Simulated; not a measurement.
# Se6Gd2Ba2Au2, a composed functional: a self-consistent calculation at fixed positions

Program: an electronic-structure code (development build), plane waves with its own PAW datasets. The cell matches entry 1510592 of the Crystallography Open Database, at 0.987 times its volume per atom.

## Input

Lengths are in Å, energies in eV and positions fractional. Keys for the starting density, mixing and convergence are left out.

```yaml
crystal:
  lattice:
    - [4.193599, 0.0, 0.0]
    - [2.0968, -6.987341, 0.0]
    - [0.0, 0.0, -10.610443]
  atoms:
    - { symbol: Se, position: [0.36044, 0.27912, 0.94863] }
    - { symbol: Se, position: [0.63956, 0.72088, 0.44863] }
    - { symbol: Se, position: [0.63956, 0.72088, 0.05137] }
    - { symbol: Se, position: [0.36044, 0.27912, 0.55137] }
    - { symbol: Gd, position: [0.0, 0.0, 0.0] }
    - { symbol: Gd, position: [0.0, 0.0, 0.5] }
    - { symbol: Ba, position: [0.75136, 0.49728, 0.75] }
    - { symbol: Ba, position: [0.24864, 0.50272, 0.25] }
    - { symbol: Se, position: [0.07916, 0.84168, 0.75] }
    - { symbol: Se, position: [0.92084, 0.15832, 0.25] }
    - { symbol: Au, position: [0.46505, 0.0699, 0.75] }
    - { symbol: Au, position: [0.53495, 0.9301, 0.25] }
kpoints:
  mp_grid: { grid: [5, 3, 2], shift: [0.0, 0.0, 0.5] }
magnetization:
  spin_polarized: false
scf:
  occupations: { method: fermi_dirac, width: 0.0249 }
  lower_state_search: "off"
hamiltonian:
  pseudopotentials: { kind: paw }
  xc:
    exchange: { pbe: { weight: 1.0, kappa: 0.546, mu: 0.1213 } }
    correlation: lyp
basis:
  ecutwfc: 420
```

## Result

- Free energy: -88515.4435 eV per cell, -7376.2870 eV per atom (its zero depends on the PAW datasets)
- Energy extrapolated to zero smearing: -88515.3965 eV per cell
- Valence electrons: 190
- k-points at the start of the run: 8
- Spin: not polarised

Electrons near each atom are the smooth valence density's integral over a sphere (radii in Å: Se 1.40, Gd 1.40, Ba 1.40, Au 1.40). The spheres may overlap, only waves up to 11 Å⁻¹ are summed, and the values aren't ionic charges.

| Atom | Electrons |
|---|---|
| Se 1 | 15.12 |
| Se 2 | 15.12 |
| Se 3 | 15.12 |
| Se 4 | 15.12 |
| Gd 5 | 15.84 |
| Gd 6 | 15.84 |
| Ba 7 | 7.36 |
| Ba 8 | 7.36 |
| Se 9 | 15.19 |
| Se 10 | 15.19 |
| Au 11 | 17.95 |
| Au 12 | 17.95 |

Long-wave Fourier components of the smooth valence density, as its integral over the cell times exp(-iG·r), in electrons:

| h k l | d, Å | Re | Im |
|---|---|---|---|
| 0 1 0 | 6.987 | 52.6 | 0.00 |
| 0 1 1 | 5.836 | 8.19 | 0.00 |
| 0 1 -1 | 5.836 | -8.19 | 0.00 |
| 0 0 2 | 5.305 | 0.61 | 0.00 |
| 0 1 2 | 4.225 | -10.9 | 0.00 |
| 0 1 -2 | 4.225 | -10.9 | 0.00 |
| 1 0 0 | 4.017 | -12.4 | 0.00 |
| 1 1 0 | 4.017 | -12.4 | 0.00 |
| 1 0 1 | 3.756 | 20.4 | 0.00 |
| 1 0 -1 | 3.756 | -20.4 | 0.00 |
| 1 1 1 | 3.756 | -20.4 | 0.00 |
| 1 1 -1 | 3.756 | 20.4 | 0.00 |
| 0 2 0 | 3.494 | -5.30 | 0.00 |
| 0 2 1 | 3.318 | -7.31 | 0.00 |

This state isn't known to be the ground state.
